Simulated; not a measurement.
# Ca2Ni2Ga4B, a composed functional: a self-consistent calculation at fixed positions

Program: an electronic-structure code (development build), plane waves with its own PAW datasets. The cell is a crystal's, with a point defect. It was generated, and needn't be a real material.

## Input

Lengths are in Å, energies in eV and positions fractional. Keys for the starting density, mixing and convergence are left out.

```yaml
crystal:
  lattice:
    - [4.089876, -0.014832, 0.002545]
    - [2.063879, -5.255864, 0.010225]
    - [-0.004365, 0.012022, -6.886105]
  atoms:
    - { symbol: Ca, position: [0.427119, 0.126476, 0.236023] }
    - { symbol: Ca, position: [0.563568, 0.879938, 0.734065] }
    - { symbol: Ni, position: [0.281723, 0.426635, 0.757962] }
    - { symbol: Ni, position: [0.734896, 0.54097, 0.257089] }
    - { symbol: Ga, position: [0.142569, 0.673448, 0.425778] }
    - { symbol: Ga, position: [0.832615, 0.343319, 0.947857] }
    - { symbol: Ga, position: [0.839491, 0.346985, 0.56388] }
    - { symbol: Ga, position: [0.173724, 0.663126, 0.06272] }
    - { symbol: B, position: [0.073744, 0.028167, 0.545563] }
kpoints:
  mp_grid: { grid: [5, 4, 3], shift: [0.0, 0.0, 0.0] }
magnetization:
  spin_polarized: false
scf:
  occupations: { method: fermi_dirac }
  lower_state_search: "off"
hamiltonian:
  pseudopotentials: { kind: paw }
  xc: { exchange: r2scan, correlation: pbesol }
basis:
  ecutwfc: 500
```

## Result

- Free energy: -30689.1952 eV per cell, -3409.9106 eV per atom (its zero depends on the PAW datasets)
- Energy extrapolated to zero smearing: -30689.1458 eV per cell
- Valence electrons: 111
- k-points at the start of the run: 31
- Spin: not polarised

Electrons near each atom are the smooth valence density's integral over a sphere (radii in Å: Ca 1.40, Ni 1.38, Ga 1.40, B 1.15). The spheres may overlap, only waves up to 11 Å⁻¹ are summed, and the values aren't ionic charges.

| Atom | Electrons |
|---|---|
| Ca 1 | 8.47 |
| Ca 2 | 8.61 |
| Ni 3 | 17.80 |
| Ni 4 | 17.91 |
| Ga 5 | 12.42 |
| Ga 6 | 12.22 |
| Ga 7 | 12.87 |
| Ga 8 | 12.21 |
| B 9 | 3.15 |

Long-wave Fourier components of the smooth valence density, as its integral over the cell times exp(-iG·r), in electrons:

| h k l | d, Å | Re | Im |
|---|---|---|---|
| 0 0 1 | 6.886 | -1.92 | -0.69 |
| 0 1 0 | 5.248 | -40.6 | -2.75 |
| 0 1 -1 | 4.181 | -17.8 | -3.48 |
| 0 1 1 | 4.167 | 12.1 | 0.51 |
| 1 1 0 | 3.820 | 0.70 | -2.11 |
| 1 0 0 | 3.801 | 6.89 | -0.52 |
| 0 0 2 | 3.443 | -12.4 | -0.73 |
| 1 1 -1 | 3.344 | 10.8 | 4.28 |
| 1 1 1 | 3.337 | -9.76 | 0.73 |
| 1 0 1 | 3.328 | 8.11 | -3.92 |
| 1 0 -1 | 3.328 | -13.9 | 0.20 |
| 0 1 -2 | 2.883 | 6.77 | 5.51 |
| 0 1 2 | 2.874 | 3.87 | -2.39 |
| 1 2 0 | 2.668 | -23.5 | 3.46 |

This state isn't known to be the ground state.
